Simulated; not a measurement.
# GeNSiClH4, B3LYP: a self-consistent calculation at fixed positions

Program: an electronic-structure code (development build), plane waves with its own PAW datasets. The system is an isolated atom, molecule or cluster in a periodic box.

## Input

Lengths are in Å, energies in eV and positions fractional. Keys for the starting density, mixing and convergence are left out.

```yaml
crystal:
  lattice:
    - [15.05339, 0.0, 0.0]
    - [0.0, 13.762805, 0.0]
    - [0.0, 0.0, 14.668434]
  atoms:
    - { symbol: Ge, position: [0.577849793, 0.437797764, 0.583247977] }
    - { symbol: "N", position: [0.504886921, 0.389703817, 0.510176361] }
    - { symbol: Si, position: [0.428253206, 0.469936535, 0.447635301] }
    - { symbol: Cl, position: [0.567299354, 0.610296183, 0.602889677] }
    - { symbol: H, position: [0.643707, 0.39122917, 0.634356489] }
    - { symbol: H, position: [0.356293, 0.400895861, 0.423880339] }
    - { symbol: H, position: [0.461966918, 0.514647486, 0.365643511] }
    - { symbol: H, position: [0.394152614, 0.533928089, 0.501568015] }
kpoints:
  mp_grid: { grid: [1, 1, 1], shift: [0, 0, 0] }
magnetization:
  spin_polarized: false
scf:
  occupations: { method: gaussian, width: 0.1104 }
hamiltonian:
  pseudopotentials: { kind: paw }
  xc: b3lyp
basis:
  ecutwfc: 420
```

## Result

- Free energy: -6477.8709 eV per cell, -809.7339 eV per atom (its zero depends on the PAW datasets)
- Valence electrons: 34
- k-points at the start of the run: 1
- Spin: not polarised

Electrons near each atom are the smooth valence density's integral over a sphere (radii in Å: Ge 1.40, N 1.02, Si 1.40, Cl 1.28, H 0.66). The spheres may overlap, only waves up to 11 Å⁻¹ are summed, and the values aren't ionic charges.

| Atom | Electrons |
|---|---|
| Ge 1 | 13.67 |
| N 2 | 4.99 |
| Si 3 | 4.40 |
| Cl 4 | 6.13 |
| H 5 | 0.76 |
| H 6 | 0.74 |
| H 7 | 0.76 |
| H 8 | 0.87 |

Long-wave Fourier components of the smooth valence density, as its integral over the cell times exp(-iG·r), in electrons:

| h k l | d, Å | Re | Im |
|---|---|---|---|
| 1 0 0 | 15.053 | -29.6 | 6.77 |
| 0 0 1 | 14.668 | -29.0 | 9.50 |
| 0 1 0 | 13.763 | -28.7 | -5.49 |
| 1 0 1 | 10.506 | 19.1 | -13.5 |
| 1 0 -1 | 10.506 | 31.7 | 2.96 |
| 1 1 0 | 10.157 | 25.5 | -0.77 |
| 1 -1 0 | 10.157 | 24.5 | -10.3 |
| 0 1 1 | 10.037 | 24.6 | -2.37 |
| 0 1 -1 | 10.037 | 24.4 | 13.1 |
| 1 1 1 | 8.351 | -16.5 | 7.00 |
| 1 1 -1 | 8.351 | -27.2 | -7.87 |
| 1 -1 1 | 8.351 | -15.5 | 15.1 |
| 1 -1 -1 | 8.351 | -26.3 | 3.10 |
| 2 0 0 | 7.527 | 18.8 | -11.7 |

This state isn't known to be the ground state.
